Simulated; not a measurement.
# O8Sr4La2, a composed functional: a self-consistent calculation at fixed positions

Program: an electronic-structure code (development build), plane waves with its own PAW datasets. The cell is a known structure type with other elements put in, at an estimated volume. It was generated, and needn't be a real material.

## Input

Lengths are in Å, energies in eV and positions fractional. Keys for the starting density, mixing and convergence are left out.

```yaml
crystal:
  lattice:
    - [6.217807, 0.0, 0.0]
    - [0.0, 10.438618, 0.0]
    - [0.0, 0.0, 3.644723]
  atoms:
    - { symbol: O, position: [0.355, 0.3089, 0.0] }
    - { symbol: O, position: [0.645, 0.6911, 0.0] }
    - { symbol: O, position: [0.855, 0.1911, 0.0] }
    - { symbol: O, position: [0.145, 0.8089, 0.0] }
    - { symbol: Sr, position: [0.0643, 0.32083, 0.5] }
    - { symbol: Sr, position: [0.9357, 0.67917, 0.5] }
    - { symbol: Sr, position: [0.5643, 0.17917, 0.5] }
    - { symbol: Sr, position: [0.4357, 0.82083, 0.5] }
    - { symbol: La, position: [0.0, 0.0, 0.0] }
    - { symbol: La, position: [0.5, 0.5, 0.0] }
    - { symbol: O, position: [0.2291, 0.0469, 0.5] }
    - { symbol: O, position: [0.7709, 0.9531, 0.5] }
    - { symbol: O, position: [0.7291, 0.4531, 0.5] }
    - { symbol: O, position: [0.2709, 0.5469, 0.5] }
kpoints:
  mp_grid: { grid: [3, 2, 5], shift: [0.0, 0.0, 0.5] }
magnetization:
  spin_polarized: false
scf:
  occupations: { method: fermi_dirac, width: 0.0211 }
  lower_state_search: "off"
hamiltonian:
  pseudopotentials: { kind: paw }
  xc: { exchange: r2scan, correlation: pbesol }
basis:
  ecutwfc: 500
```

## Result

- Free energy: -31375.9847 eV per cell, -2241.1418 eV per atom (its zero depends on the PAW datasets)
- Energy extrapolated to zero smearing: -31375.9672 eV per cell
- Valence electrons: 110
- k-points at the start of the run: 12
- Spin: not polarised

Electrons near each atom are the smooth valence density's integral over a sphere (radii in Å: O 0.95, Sr 1.40, La 1.40). The spheres may overlap, only waves up to 11 Å⁻¹ are summed, and the values aren't ionic charges.

| Atom | Electrons |
|---|---|
| O 1 | 5.68 |
| O 2 | 5.68 |
| O 3 | 5.68 |
| O 4 | 5.68 |
| Sr 5 | 8.08 |
| Sr 6 | 8.08 |
| Sr 7 | 8.08 |
| Sr 8 | 8.08 |
| La 9 | 8.51 |
| La 10 | 8.51 |
| O 11 | 5.67 |
| O 12 | 5.67 |
| O 13 | 5.67 |
| O 14 | 5.67 |

Long-wave Fourier components of the smooth valence density, as its integral over the cell times exp(-iG·r), in electrons:

| h k l | d, Å | Re | Im |
|---|---|---|---|
| 1 1 0 | 5.342 | 11.5 | 0.00 |
| 1 -1 0 | 5.342 | 11.5 | 0.00 |
| 0 2 0 | 5.219 | -1.26 | 0.00 |
| 1 2 0 | 3.998 | 7.08 | 0.00 |
| 1 -2 0 | 3.998 | -7.08 | 0.00 |
| 0 0 1 | 3.645 | -12.3 | 0.00 |
| 2 0 0 | 3.109 | -0.96 | 0.00 |
| 1 3 0 | 3.036 | 16.7 | 0.00 |
| 1 -3 0 | 3.036 | 16.7 | 0.00 |
| 1 1 1 | 3.011 | 17.6 | 0.00 |
| 1 1 -1 | 3.011 | 17.6 | 0.00 |
| 1 -1 1 | 3.011 | 17.6 | 0.00 |
| 1 -1 -1 | 3.011 | 17.6 | 0.00 |
| 0 2 1 | 2.988 | -9.13 | 0.00 |

This state isn't known to be the ground state.
